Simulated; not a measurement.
# Pa4, a composed functional: a self-consistent calculation at fixed positions

Program: an electronic-structure code (development build), plane waves with its own PAW datasets. The cell is a known structure type with other elements put in, at an estimated volume. It was generated, and needn't be a real material.

## Input

Lengths are in Å, energies in eV and positions fractional. Keys for the starting density, mixing and convergence are left out.

```yaml
crystal:
  lattice:
    - [1.661509, 2.877816, 0.0]
    - [-1.661509, 2.877816, 0.0]
    - [0.0, 0.0, 10.76107]
  atoms:
    - { symbol: Pa, position: [0.0, 0.0, 0.0] }
    - { symbol: Pa, position: [0.0, 0.0, 0.5] }
    - { symbol: Pa, position: [0.33333, 0.33334, 0.75] }
    - { symbol: Pa, position: [0.66666, 0.66667, 0.25] }
kpoints:
  mp_grid: { grid: [4, 4, 1], shift: [0, 0, 0] }
magnetization:
  spin_polarized: false
scf:
  occupations: { method: fermi_dirac }
hamiltonian:
  pseudopotentials: { kind: paw }
  xc: { preset: r2scan0, exx: 0.163 }
basis:
  ecutwfc: 500
```

## Result

The hybrid ran on the mesh above. Its free energy and density were then corrected to a 6×6×2 mesh, by adding the change that an r2SCAN run showed between the two meshes.

- Free energy: -54617.3500 eV per cell, -13654.3375 eV per atom (its zero depends on the PAW datasets)
- Valence electrons: 52
- k-points at the start of the run: 4
- Spin: not polarised

Electrons near each atom are the smooth valence density's integral over a sphere (radii in Å: Pa 1.40). The spheres may overlap, only waves up to 11 Å⁻¹ are summed, and the values aren't ionic charges.

| Atom | Electrons |
|---|---|
| Pa 1 | 9.86 |
| Pa 2 | 9.86 |
| Pa 3 | 9.85 |
| Pa 4 | 9.85 |

Long-wave Fourier components of the smooth valence density, as its integral over the cell times exp(-iG·r), in electrons:

| h k l | d, Å | Re | Im |
|---|---|---|---|
| 0 0 2 | 5.380 | -0.05 | 0.00 |
| 0 1 0 | 2.878 | 4.29 | 0.00 |
| 1 0 0 | 2.878 | 4.29 | 0.00 |
| 1 1 0 | 2.878 | 4.29 | 0.00 |
| 0 1 1 | 2.780 | 6.76 | 0.00 |
| 0 1 -1 | 2.780 | -6.76 | 0.00 |
| 1 0 1 | 2.780 | 6.76 | 0.00 |
| 1 0 -1 | 2.780 | -6.76 | 0.00 |
| 1 1 1 | 2.780 | -6.76 | 0.00 |
| 1 1 -1 | 2.780 | 6.76 | 0.00 |
| 0 0 4 | 2.690 | 14.4 | 0.00 |
| 0 1 2 | 2.538 | 9.41 | 0.00 |
| 0 1 -2 | 2.538 | 9.41 | 0.00 |
| 1 0 2 | 2.538 | 9.41 | 0.00 |

This state isn't known to be the ground state.
